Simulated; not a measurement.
# Co2C2O6, a composed functional: a self-consistent calculation at fixed positions

Program: an electronic-structure code (development build), plane waves with its own PAW datasets. The cell is a known structure type with other elements put in, at an estimated volume. It was generated, and needn't be a real material.

## Input

Lengths are in Å, energies in eV and positions fractional. Keys for the starting density, mixing and convergence are left out.

```yaml
crystal:
  lattice:
    - [2.36499421, 4.09628641, 0.0]
    - [-2.36499421, 4.09628641, 0.0]
    - [0.0, -2.73085761, 5.18276346]
  atoms:
    - { symbol: Co, position: [0.0, 0.0, 0.0] }
    - { symbol: Co, position: [0.5, 0.5, 0.5] }
    - { symbol: C, position: [0.25, 0.25, 0.75] }
    - { symbol: C, position: [0.75, 0.75, 0.25] }
    - { symbol: O, position: [0.5245, 0.9755, 0.75] }
    - { symbol: O, position: [0.25, 0.5245, 0.75] }
    - { symbol: O, position: [0.9755, 0.25, 0.75] }
    - { symbol: O, position: [0.4755, 0.0245, 0.25] }
    - { symbol: O, position: [0.75, 0.4755, 0.25] }
    - { symbol: O, position: [0.0245, 0.75, 0.25] }
kpoints:
  mp_grid: { grid: [5, 5, 4], shift: [0.5, 0.5, 0.5] }
magnetization:
  spin_polarized: false
scf:
  occupations: { method: fermi_dirac }
  lower_state_search: "off"
hamiltonian:
  pseudopotentials: { kind: paw }
  xc: { exchange: { slater: 0.11, b88: 0.89 }, correlation: pbe }
basis:
  ecutwfc: 420
```

## Result

- Free energy: -14137.5950 eV per cell, -1413.7595 eV per atom (its zero depends on the PAW datasets)
- Energy extrapolated to zero smearing: -14137.4434 eV per cell
- Valence electrons: 78
- k-points at the start of the run: 30
- Spin: not polarised

Electrons near each atom are the smooth valence density's integral over a sphere (radii in Å: Co 1.39, C 1.06, O 0.95). The spheres may overlap, only waves up to 11 Å⁻¹ are summed, and the values aren't ionic charges.

| Atom | Electrons |
|---|---|
| Co 1 | 16.30 |
| Co 2 | 16.30 |
| C 3 | 5.81 |
| C 4 | 5.81 |
| O 5 | 5.90 |
| O 6 | 5.90 |
| O 7 | 5.90 |
| O 8 | 5.90 |
| O 9 | 5.90 |
| O 10 | 5.90 |

Long-wave Fourier components of the smooth valence density, as its integral over the cell times exp(-iG·r), in electrons:

| h k l | d, Å | Re | Im |
|---|---|---|---|
| 0 1 -1 | 3.624 | 15.5 | 0.00 |
| 1 0 -1 | 3.624 | 15.5 | 0.00 |
| 1 1 0 | 3.624 | 15.5 | 0.00 |
| 1 1 -2 | 2.820 | 33.8 | 0.00 |
| 0 1 1 | 2.820 | 33.8 | 0.00 |
| 1 0 1 | 2.820 | 33.8 | 0.00 |
| 0 0 2 | 2.591 | -4.12 | 0.00 |
| 1 2 -1 | 2.365 | 15.5 | 0.00 |
| 2 1 -1 | 2.365 | 15.5 | 0.00 |
| 1 -1 0 | 2.365 | 15.5 | 0.00 |
| 1 2 -2 | 2.152 | 15.0 | 0.00 |
| 2 1 -2 | 2.152 | -15.0 | 0.00 |
| 1 2 0 | 2.152 | -15.0 | 0.00 |
| 1 -1 1 | 2.152 | -15.0 | 0.00 |

This state isn't known to be the ground state.
